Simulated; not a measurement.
# SrSnHGaBa2Mn2F8, PBE: a self-consistent calculation at fixed positions

Program: an electronic-structure code (development build), plane waves with its own PAW datasets. The cell is a stack of two films. It was generated, and needn't be a real material.

## Input

Lengths are in Å, energies in eV and positions fractional. Keys for the starting density, mixing and convergence are left out.

```yaml
crystal:
  lattice:
    - [6.413572, 0.011509, 0.00903]
    - [0.738241, 4.234458, -0.004612]
    - [0.015219, -0.014455, 10.856026]
  atoms:
    - { symbol: Sr, position: [0.460302, 0.801466, 0.123454] }
    - { symbol: Sn, position: [0.87186, 0.096998, 0.159873] }
    - { symbol: H, position: [0.298395, 0.398584, 0.206796] }
    - { symbol: Ga, position: [0.079526, 0.495302, 0.104553] }
    - { symbol: Ba, position: [0.251877, 0.392374, 0.685742] }
    - { symbol: Ba, position: [0.749975, 0.910136, 0.930128] }
    - { symbol: Mn, position: [0.702512, 0.904749, 0.595339] }
    - { symbol: Mn, position: [0.217359, 0.893256, 0.372573] }
    - { symbol: F, position: [0.991689, 0.897289, 0.698136] }
    - { symbol: F, position: [0.479354, 0.403556, 0.912687] }
    - { symbol: F, position: [0.512295, 0.901148, 0.743003] }
    - { symbol: F, position: [0.014439, 0.389989, 0.873465] }
    - { symbol: F, position: [0.37425, 0.89306, 0.527558] }
    - { symbol: F, position: [0.865823, 0.890751, 0.435337] }
    - { symbol: F, position: [0.686413, 0.39907, 0.586825] }
    - { symbol: F, position: [0.187726, 0.396962, 0.373938] }
kpoints:
  mp_grid: { grid: [3, 4, 2], shift: [0.0, 0.5, 0.0] }
magnetization:
  spin_polarized: false
scf:
  occupations: { method: fermi_dirac }
  lower_state_search: "off"
hamiltonian:
  pseudopotentials: { kind: paw }
  xc: pbe
basis:
  ecutwfc: 420
```

## Result

- Free energy: -39534.4564 eV per cell, -2470.9035 eV per atom (its zero depends on the PAW datasets)
- Energy extrapolated to zero smearing: -39534.1368 eV per cell
- Valence electrons: 144
- k-points at the start of the run: 12
- Spin: not polarised

Electrons near each atom are the smooth valence density's integral over a sphere (radii in Å: Sr 1.40, Sn 1.40, H 0.66, Ga 1.40, Ba 1.40, Mn 1.40, F 0.96). The spheres may overlap, only waves up to 11 Å⁻¹ are summed, and the values aren't ionic charges.

| Atom | Electrons |
|---|---|
| Sr 1 | 8.13 |
| Sn 2 | 12.48 |
| H 3 | 0.62 |
| Ga 4 | 12.14 |
| Ba 5 | 7.36 |
| Ba 6 | 7.51 |
| Mn 7 | 14.24 |
| Mn 8 | 14.10 |
| F 9 | 6.68 |
| F 10 | 6.67 |
| F 11 | 6.72 |
| F 12 | 6.68 |
| F 13 | 6.70 |
| F 14 | 6.63 |
| F 15 | 6.65 |
| F 16 | 6.64 |

Long-wave Fourier components of the smooth valence density, as its integral over the cell times exp(-iG·r), in electrons:

| h k l | d, Å | Re | Im |
|---|---|---|---|
| 0 0 1 | 10.856 | -9.17 | 2.66 |
| 1 0 0 | 6.316 | 9.30 | -0.37 |
| 1 0 1 | 5.467 | -9.41 | -12.5 |
| 1 0 -1 | 5.452 | 22.5 | 20.4 |
| 0 0 2 | 5.428 | 6.02 | -17.0 |
| 0 1 0 | 4.233 | 18.9 | 13.3 |
| 1 0 2 | 4.123 | 15.7 | 12.0 |
| 1 0 -2 | 4.110 | -27.6 | 5.69 |
| 0 1 -1 | 3.947 | -22.0 | -13.8 |
| 0 1 1 | 3.940 | -22.7 | -15.8 |
| 1 1 0 | 3.838 | -7.38 | 10.8 |
| 1 1 -1 | 3.619 | 2.62 | 15.8 |
| 0 0 3 | 3.619 | -2.98 | -7.93 |
| 1 1 1 | 3.618 | -9.83 | -9.71 |

This state isn't known to be the ground state.
